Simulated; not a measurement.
# In2O6Si2, PBE: a self-consistent calculation at fixed positions

Program: an electronic-structure code (development build), plane waves with its own PAW datasets. The cell is disordered. It was generated, and needn't be a real material.

## Input

Lengths are in Å, energies in eV and positions fractional. Keys for the starting density, mixing and convergence are left out.

```yaml
crystal:
  lattice:
    - [4.824763, -0.041934, 0.546092]
    - [-0.125745, 4.916573, -0.59859]
    - [-0.118333, -0.620717, 5.391453]
  atoms:
    - { symbol: In, position: [0.426213, 0.838387, 0.632085] }
    - { symbol: In, position: [0.892896, 0.741805, 0.923768] }
    - { symbol: O, position: [0.341258, 0.268389, 0.49233] }
    - { symbol: O, position: [0.458921, 0.472798, 0.868761] }
    - { symbol: O, position: [0.770219, 0.532571, 0.28209] }
    - { symbol: O, position: [0.709202, 0.392139, 0.575502] }
    - { symbol: O, position: [0.63096, 0.175857, 0.096] }
    - { symbol: O, position: [0.341808, 0.801955, 0.114779] }
    - { symbol: Si, position: [0.099732, 0.274436, 0.036691] }
    - { symbol: Si, position: [0.950697, 0.006501, 0.473309] }
kpoints:
  mp_grid: { grid: [4, 4, 4], shift: [0.0, 0.5, 0.0] }
magnetization:
  spin_polarized: false
scf:
  occupations: { method: fermi_dirac }
  lower_state_search: "off"
hamiltonian:
  pseudopotentials: { kind: paw }
  xc: pbe
basis:
  ecutwfc: 420
```

## Result

- Free energy: -15851.7311 eV per cell, -1585.1731 eV per atom (its zero depends on the PAW datasets)
- Energy extrapolated to zero smearing: -15851.6403 eV per cell
- Valence electrons: 70
- k-points at the start of the run: 32
- Spin: not polarised

Electrons near each atom are the smooth valence density's integral over a sphere (radii in Å: In 1.40, O 0.95, Si 1.40). The spheres may overlap, only waves up to 11 Å⁻¹ are summed, and the values aren't ionic charges.

| Atom | Electrons |
|---|---|
| In 1 | 11.33 |
| In 2 | 11.41 |
| O 3 | 5.37 |
| O 4 | 5.41 |
| O 5 | 5.39 |
| O 6 | 5.40 |
| O 7 | 5.34 |
| O 8 | 5.37 |
| Si 9 | 2.89 |
| Si 10 | 2.94 |

Long-wave Fourier components of the smooth valence density, as its integral over the cell times exp(-iG·r), in electrons:

| h k l | d, Å | Re | Im |
|---|---|---|---|
| 0 0 1 | 5.261 | 3.09 | 5.77 |
| 1 0 0 | 4.834 | -12.3 | 5.09 |
| 0 1 0 | 4.816 | -4.22 | 8.19 |
| 0 1 -1 | 4.046 | 6.04 | 7.91 |
| 1 0 1 | 3.715 | 9.68 | 0.30 |
| 1 -1 0 | 3.459 | -2.10 | -11.6 |
| 1 0 -1 | 3.422 | 3.64 | 7.69 |
| 1 1 0 | 3.367 | 1.46 | -4.09 |
| 1 -1 1 | 3.243 | -1.02 | 2.88 |
| 0 1 1 | 3.205 | -5.93 | 7.72 |
| 1 1 -1 | 2.979 | 2.44 | 10.7 |
| 1 1 1 | 2.712 | 0.49 | 11.3 |
| 1 -1 -1 | 2.632 | 3.92 | -4.97 |
| 0 0 2 | 2.631 | 8.47 | -6.19 |

This state isn't known to be the ground state.
